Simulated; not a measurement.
# Ba7O8, PBEsol +U: a self-consistent calculation at fixed positions

Program: an electronic-structure code (development build), plane waves with its own PAW datasets. The cell is a crystal's, with a point defect. It was generated, and needn't be a real material.

## Input

Lengths are in Å, energies in eV and positions fractional. Keys for the starting density, mixing and convergence are left out.

```yaml
crystal:
  lattice:
    - [0.0, 5.5106355, 5.5106355]
    - [5.5106355, 0.0, 5.5106355]
    - [5.5106355, 5.5106355, 0.0]
  atoms:
    - { symbol: Ba, position: [0.0, 0.0, 0.5] }
    - { symbol: Ba, position: [0.0, 0.5, 0.0] }
    - { symbol: Ba, position: [0.0, 0.5, 0.5] }
    - { symbol: Ba, position: [0.5, 0.0, 0.0] }
    - { symbol: Ba, position: [0.5, 0.0, 0.5] }
    - { symbol: Ba, position: [0.5, 0.5, 0.0] }
    - { symbol: Ba, position: [0.5, 0.5, 0.5] }
    - { symbol: O, position: [0.25, 0.25, 0.25] }
    - { symbol: O, position: [0.253604772, 0.253604772, 0.746395228] }
    - { symbol: O, position: [0.253604772, 0.746395228, 0.253604772] }
    - { symbol: O, position: [0.253604772, 0.746395228, 0.746395228] }
    - { symbol: O, position: [0.746395228, 0.253604772, 0.253604772] }
    - { symbol: O, position: [0.746395228, 0.253604772, 0.746395228] }
    - { symbol: O, position: [0.746395228, 0.746395228, 0.253604772], spin: 1.0 }
    - { symbol: O, position: [0.75, 0.75, 0.75] }
kpoints:
  mp_grid: { grid: [3, 3, 3], shift: [0.0, 0.0, 0.0] }
magnetization:
  spin_polarized: true
scf:
  occupations: { method: fermi_dirac, width: 0.0405 }
hamiltonian:
  pseudopotentials: { kind: paw }
  xc: pbesol
  hubbard:
    projectors: all-electron-ortho-atomic
    sites: [{ species: O, l: p, u_eff: 6.3 }]
basis:
  ecutwfc: 420
total_charge: -1
```

## Result

- Free energy: -45519.4633 eV per cell, -3034.6309 eV per atom (its zero depends on the PAW datasets)
- Energy extrapolated to zero smearing: -45519.4633 eV per cell
- Valence electrons: 119
- k-points at the start of the run: 6
- Spin: collinear
- Total spin moment of the cell: about 1.0 μB

Electrons near each atom are the smooth valence density's integral over a sphere (radii in Å: Ba 1.40, O 0.95). The spheres may overlap, only waves up to 11 Å⁻¹ are summed, and the values aren't ionic charges. The spin moments are the program's own, from other spheres that don't overlap.

| Atom | Electrons | Spin moment, μB |
|---|---|---|
| Ba 1 | 7.41 | 0.00 |
| Ba 2 | 7.40 | 0.00 |
| Ba 3 | 7.40 | 0.00 |
| Ba 4 | 7.40 | 0.00 |
| Ba 5 | 7.40 | 0.00 |
| Ba 6 | 7.41 | 0.00 |
| Ba 7 | 7.44 | 0.02 |
| O 8 | 5.67 | 0.00 |
| O 9 | 5.63 | 0.03 |
| O 10 | 5.63 | 0.00 |
| O 11 | 5.63 | 0.00 |
| O 12 | 5.63 | 0.00 |
| O 13 | 5.63 | 0.00 |
| O 14 | 5.44 | 0.90 |
| O 15 | 5.67 | 0.00 |

Long-wave Fourier components of the smooth valence density, as its integral over the cell times exp(-iG·r), in electrons:

| h k l | d, Å | Re | Im |
|---|---|---|---|
| 0 0 1 | 6.363 | -8.22 | 0.32 |
| 0 1 0 | 6.363 | -8.22 | -0.32 |
| 1 0 0 | 6.363 | -8.22 | -0.32 |
| 1 1 1 | 6.363 | -8.22 | -0.32 |
| 0 1 1 | 5.511 | -7.11 | 0.00 |
| 1 0 1 | 5.511 | -7.11 | 0.00 |
| 1 1 0 | 5.511 | -6.22 | -0.03 |
| 0 1 -1 | 3.897 | -4.72 | -0.04 |
| 1 0 -1 | 3.897 | -4.72 | -0.04 |
| 1 1 2 | 3.897 | -5.39 | 0.00 |
| 1 -1 0 | 3.897 | -5.39 | 0.00 |
| 1 2 1 | 3.897 | -4.72 | -0.04 |
| 2 1 1 | 3.897 | -4.72 | -0.04 |
| 0 1 2 | 3.323 | -3.83 | 0.34 |

This state isn't known to be the ground state.
